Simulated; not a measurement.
# Pd2Cs4I11Sb, r2SCAN: a self-consistent calculation at fixed positions

Program: an electronic-structure code (development build), plane waves with its own PAW datasets. The cell is a crystal's, with a point defect. It was generated, and needn't be a real material.

## Input

Lengths are in Å, energies in eV and positions fractional. Keys for the starting density, mixing and convergence are left out.

```yaml
crystal:
  lattice:
    - [-5.739642, 0.031731, 5.784039]
    - [5.721938, -0.014213, 5.766335]
    - [-0.045943, 11.553899, 0.017518]
  atoms:
    - { symbol: Pd, position: [0.001614, 0.999152, 0.01171] }
    - { symbol: Pd, position: [0.506281, 0.488882, 0.49205] }
    - { symbol: Cs, position: [0.004288, 0.501173, 0.243464] }
    - { symbol: Cs, position: [0.476844, 0.999354, 0.750255] }
    - { symbol: Cs, position: [0.002852, 0.501578, 0.748767] }
    - { symbol: Cs, position: [0.497303, 0.996044, 0.244875] }
    - { symbol: I, position: [0.253359, 0.73468, 0.500314] }
    - { symbol: I, position: [0.756553, 0.228561, 0.993838] }
    - { symbol: I, position: [0.023882, 0.009106, 0.23933] }
    - { symbol: Sb, position: [0.50534, 0.506959, 0.74506] }
    - { symbol: I, position: [0.244176, 0.759371, 0.00676] }
    - { symbol: I, position: [0.751517, 0.265913, 0.496536] }
    - { symbol: I, position: [0.992781, 0.98605, 0.769429] }
    - { symbol: I, position: [0.526287, 0.493355, 0.266247] }
    - { symbol: I, position: [0.230506, 0.226166, 0.002839] }
    - { symbol: I, position: [0.740168, 0.73058, 0.505846] }
    - { symbol: I, position: [0.26922, 0.260362, 0.493392] }
    - { symbol: I, position: [0.757801, 0.763452, 0.003706] }
kpoints:
  mp_grid: { grid: [3, 3, 2], shift: [0.5, 0.5, 0.5] }
magnetization:
  spin_polarized: false
scf:
  occupations: { method: fermi_dirac, width: 0.062 }
  lower_state_search: "off"
hamiltonian:
  pseudopotentials: { kind: paw }
  xc: r2scan
total_charge: 2
basis:
  ecutwfc: 500
```

## Result

- Free energy: -126046.4127 eV per cell, -7002.5785 eV per atom (its zero depends on the PAW datasets)
- Energy extrapolated to zero smearing: -126046.3393 eV per cell
- Valence electrons: 272
- k-points at the start of the run: 9
- Spin: not polarised

Electrons near each atom are the smooth valence density's integral over a sphere (radii in Å: Pd 1.40, Cs 1.40, I 1.40, Sb 1.40). The spheres may overlap, only waves up to 11 Å⁻¹ are summed, and the values aren't ionic charges.

| Atom | Electrons |
|---|---|
| Pd 1 | 17.19 |
| Pd 2 | 17.19 |
| Cs 3 | 6.66 |
| Cs 4 | 6.66 |
| Cs 5 | 6.66 |
| Cs 6 | 6.66 |
| I 7 | 14.98 |
| I 8 | 14.99 |
| I 9 | 15.03 |
| Sb 10 | 12.68 |
| I 11 | 15.00 |
| I 12 | 14.99 |
| I 13 | 15.00 |
| I 14 | 15.04 |
| I 15 | 15.03 |
| I 16 | 14.98 |
| I 17 | 15.01 |
| I 18 | 15.00 |

Long-wave Fourier components of the smooth valence density, as its integral over the cell times exp(-iG·r), in electrons:

| h k l | d, Å | Re | Im |
|---|---|---|---|
| 0 0 1 | 11.554 | 1.49 | -5.41 |
| 1 0 0 | 8.148 | 3.06 | 0.51 |
| 0 1 0 | 8.123 | 2.76 | -0.15 |
| 1 0 1 | 6.683 | 41.9 | 0.57 |
| 0 1 -1 | 6.656 | 52.9 | 0.10 |
| 1 0 -1 | 6.634 | 45.9 | -2.77 |
| 0 1 1 | 6.634 | 45.8 | 3.27 |
| 0 0 2 | 5.777 | 66.3 | 1.31 |
| 1 1 0 | 5.775 | 62.1 | -5.64 |
| 1 -1 0 | 5.731 | 61.5 | -7.43 |
| 1 1 1 | 5.172 | -4.16 | -4.02 |
| 1 1 -1 | 5.160 | 5.25 | 2.45 |
| 1 -1 1 | 5.150 | -2.29 | 0.28 |
| 1 -1 -1 | 5.118 | 3.72 | 7.74 |

This state isn't known to be the ground state.
